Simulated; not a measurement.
# CaF6Ti, PBE: a self-consistent calculation at fixed positions

Program: an electronic-structure code (development build), plane waves with its own PAW datasets. The cell is a known structure type with other elements put in, at an estimated volume. It was generated, and needn't be a real material.

## Input

Lengths are in Å, energies in eV and positions fractional. Keys for the starting density, mixing and convergence are left out.

```yaml
crystal:
  lattice:
    - [2.608257, 4.517632, 0.0]
    - [-2.608257, 4.517632, 0.0]
    - [-2.608257, 1.505874, 4.888176]
  atoms:
    - { symbol: Ca, position: [0.5, 0.0, 0.5] }
    - { symbol: F, position: [0.249, 0.846, 0.79] }
    - { symbol: F, position: [0.905, 0.459, 0.79] }
    - { symbol: F, position: [0.636, 0.115, 0.79] }
    - { symbol: F, position: [0.751, 0.154, 0.21] }
    - { symbol: F, position: [0.095, 0.541, 0.21] }
    - { symbol: F, position: [0.364, 0.885, 0.21] }
    - { symbol: Ti, position: [0.0, 0.0, 0.0] }
kpoints:
  mp_grid: { grid: [4, 5, 4], shift: [0.5, 0.5, 0.0] }
magnetization:
  spin_polarized: true
  magnetic_field: 7.83
scf:
  occupations: { method: fermi_dirac }
hamiltonian:
  pseudopotentials: { kind: paw }
  xc: pbe
basis:
  ecutwfc: 420
```

## Result

- Free energy: -9178.9006 eV per cell, -1147.3626 eV per atom (its zero depends on the PAW datasets)
- Energy extrapolated to zero smearing: -9178.9006 eV per cell
- Valence electrons: 64
- k-points at the start of the run: 40
- Spin: collinear, with every site's spin moment under 0.01 μB

Electrons near each atom are the smooth valence density's integral over a sphere (radii in Å: Ca 1.40, F 0.96, Ti 1.40). The spheres may overlap, only waves up to 11 Å⁻¹ are summed, and the values aren't ionic charges.

| Atom | Electrons |
|---|---|
| Ca 1 | 8.62 |
| F 2 | 6.72 |
| F 3 | 6.72 |
| F 4 | 6.72 |
| F 5 | 6.72 |
| F 6 | 6.72 |
| F 7 | 6.72 |
| Ti 8 | 12.03 |

Long-wave Fourier components of the smooth valence density, as its integral over the cell times exp(-iG·r), in electrons:

| h k l | d, Å | Re | Im |
|---|---|---|---|
| 0 0 1 | 4.888 | 11.4 | 0.00 |
| 1 0 0 | 4.317 | 3.87 | 0.00 |
| 1 1 0 | 4.317 | 3.87 | 0.00 |
| 0 1 1 | 4.317 | 3.87 | 0.00 |
| 0 1 0 | 3.846 | 19.2 | 0.00 |
| 1 0 -1 | 3.846 | 19.2 | 0.00 |
| 1 1 1 | 3.846 | 19.2 | 0.00 |
| 1 0 1 | 2.847 | 9.37 | 0.00 |
| 0 1 2 | 2.847 | 9.37 | 0.00 |
| 1 1 -1 | 2.847 | 9.37 | 0.00 |
| 1 2 1 | 2.608 | -3.13 | 0.00 |
| 1 -1 -1 | 2.608 | -3.13 | 0.00 |
| 2 1 0 | 2.608 | -3.13 | 0.00 |
| 0 1 -1 | 2.460 | 1.24 | 0.00 |

This state isn't known to be the ground state.
